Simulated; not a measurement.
# Ga4H2ErNdOs5, a composed functional: a self-consistent calculation at fixed positions

Program: an electronic-structure code (development build), plane waves with its own PAW datasets. The cell is a stack of two films. It was generated, and needn't be a real material.

## Input

Lengths are in Å, energies in eV and positions fractional. Keys for the starting density, mixing and convergence are left out.

```yaml
crystal:
  lattice:
    - [5.175294, 0.13352, 0.051004]
    - [2.701326, 4.839022, 0.052713]
    - [0.09402, 0.057975, 9.779815]
  atoms:
    - { symbol: Ga, position: [0.359538, 0.280195, 0.343718] }
    - { symbol: Ga, position: [0.695254, 0.630054, 0.110683] }
    - { symbol: Ga, position: [0.213119, 0.882307, 0.359364] }
    - { symbol: Ga, position: [0.775716, 0.069009, 0.133239] }
    - { symbol: H, position: [0.258397, 0.618807, 0.171529] }
    - { symbol: H, position: [0.275011, 0.058463, 0.141252] }
    - { symbol: Er, position: [0.67709, 0.704241, 0.364044] }
    - { symbol: Nd, position: [0.682395, 0.713001, 0.870649] }
    - { symbol: Os, position: [0.998892, 0.069334, 0.826797] }
    - { symbol: Os, position: [0.422227, 0.381811, 0.839913] }
    - { symbol: Os, position: [0.168898, 0.272012, 0.608448] }
    - { symbol: Os, position: [0.135455, 0.821827, 0.592104] }
    - { symbol: Os, position: [0.691904, 0.211317, 0.639957] }
kpoints:
  mp_grid: { grid: [4, 4, 2], shift: [0.0, 0.5, 0.5] }
magnetization:
  spin_polarized: false
scf:
  occupations: { method: fermi_dirac, width: 0.0137 }
  lower_state_search: "off"
hamiltonian:
  pseudopotentials: { kind: paw }
  xc: { exchange: { rpbe: 0.17, b88: 0.83 }, correlation: pbesol }
basis:
  ecutwfc: 420
```

## Result

- Free energy: -91871.4713 eV per cell, -7067.0363 eV per atom (its zero depends on the PAW datasets)
- Energy extrapolated to zero smearing: -91871.4565 eV per cell
- Valence electrons: 170
- k-points at the start of the run: 16
- Spin: not polarised

Electrons near each atom are the smooth valence density's integral over a sphere (radii in Å: Ga 1.40, H 0.66, Er 1.40, Nd 1.40, Os 1.40). The spheres may overlap, only waves up to 11 Å⁻¹ are summed, and the values aren't ionic charges.

| Atom | Electrons |
|---|---|
| Ga 1 | 11.96 |
| Ga 2 | 12.26 |
| Ga 3 | 12.79 |
| Ga 4 | 11.77 |
| H 5 | 0.53 |
| H 6 | 0.52 |
| Er 7 | 20.51 |
| Nd 8 | 11.74 |
| Os 9 | 15.02 |
| Os 10 | 14.91 |
| Os 11 | 14.79 |
| Os 12 | 15.10 |
| Os 13 | 15.53 |

Long-wave Fourier components of the smooth valence density, as its integral over the cell times exp(-iG·r), in electrons:

| h k l | d, Å | Re | Im |
|---|---|---|---|
| 0 0 1 | 9.778 | -19.6 | 10.3 |
| 0 0 2 | 4.889 | -16.5 | 11.3 |
| 0 1 0 | 4.768 | 10.2 | 0.35 |
| 1 1 0 | 4.642 | 8.36 | -4.52 |
| 1 0 0 | 4.454 | -7.24 | 10.8 |
| 0 1 1 | 4.304 | 21.0 | 1.70 |
| 0 1 -1 | 4.267 | -32.4 | -1.01 |
| 1 1 1 | 4.230 | -9.67 | 23.1 |
| 1 1 -1 | 4.157 | 13.4 | -19.5 |
| 1 0 1 | 4.070 | 5.65 | 39.5 |
| 1 0 -1 | 4.036 | -16.3 | 11.3 |
| 0 1 2 | 3.432 | -21.3 | 2.74 |
| 1 1 2 | 3.405 | 7.16 | -18.6 |
| 0 1 -2 | 3.395 | 15.3 | 17.8 |

This state isn't known to be the ground state.
